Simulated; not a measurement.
# H4KCsN2, r2SCAN: a self-consistent calculation at fixed positions

Program: an electronic-structure code (development build), plane waves with its own PAW datasets. The cell is a crystal's, with a point defect. It was generated, and needn't be a real material.

## Input

Lengths are in Å, energies in eV and positions fractional. Keys for the starting density, mixing and convergence are left out.

```yaml
crystal:
  lattice:
    - [4.478871, -0.093825, 0.031553]
    - [-0.079872, 3.908162, -0.05304]
    - [-0.571583, -0.071246, 6.185978]
  atoms:
    - { symbol: H, position: [0.298322, 0.049367, 0.880058] }
    - { symbol: H, position: [0.703313, 0.536344, 0.114705] }
    - { symbol: H, position: [0.705023, 0.965665, 0.108687] }
    - { symbol: H, position: [0.290918, 0.460132, 0.872164] }
    - { symbol: K, position: [0.218347, 0.256458, 0.297517] }
    - { symbol: Cs, position: [0.776548, 0.765446, 0.701274] }
    - { symbol: "N", position: [0.287355, 0.259883, 0.769538] }
    - { symbol: "N", position: [0.70654, 0.740484, 0.223091] }
kpoints:
  mp_grid: { grid: [4, 5, 3], shift: [0.0, 0.5, 0.5] }
magnetization:
  spin_polarized: false
scf:
  occupations: { method: fermi_dirac }
  lower_state_search: "off"
hamiltonian:
  pseudopotentials: { kind: paw }
  xc: r2scan
basis:
  ecutwfc: 500
```

## Result

- Free energy: -8064.2971 eV per cell, -1008.0371 eV per atom (its zero depends on the PAW datasets)
- Energy extrapolated to zero smearing: -8064.2971 eV per cell
- Valence electrons: 32
- k-points at the start of the run: 31
- Spin: not polarised

Electrons near each atom are the smooth valence density's integral over a sphere (radii in Å: H 0.66, K 1.40, Cs 1.40, N 1.02). The spheres may overlap, only waves up to 11 Å⁻¹ are summed, and the values aren't ionic charges.

| Atom | Electrons |
|---|---|
| H 1 | 0.88 |
| H 2 | 0.96 |
| H 3 | 0.80 |
| H 4 | 1.03 |
| K 5 | 7.84 |
| Cs 6 | 6.76 |
| N 7 | 5.20 |
| N 8 | 5.08 |

Long-wave Fourier components of the smooth valence density, as its integral over the cell times exp(-iG·r), in electrons:

| h k l | d, Å | Re | Im |
|---|---|---|---|
| 0 0 1 | 6.188 | -0.39 | -0.63 |
| 1 0 0 | 4.460 | -0.86 | -1.32 |
| 0 1 0 | 3.905 | -0.32 | -1.65 |
| 1 0 -1 | 3.775 | -1.28 | 0.98 |
| 1 0 1 | 3.479 | -1.22 | 0.36 |
| 0 1 -1 | 3.343 | 0.39 | 0.15 |
| 0 1 1 | 3.263 | -0.45 | 1.19 |
| 0 0 2 | 3.094 | -13.8 | 0.77 |
| 1 -1 0 | 3.003 | 15.6 | 1.13 |
| 1 1 0 | 2.876 | -14.6 | -0.12 |
| 1 -1 -1 | 2.742 | -3.33 | 1.63 |
| 1 1 -1 | 2.686 | 4.11 | -2.00 |
| 1 -1 1 | 2.663 | 1.69 | -2.13 |
| 1 0 -2 | 2.651 | -6.95 | 1.73 |

This state isn't known to be the ground state.
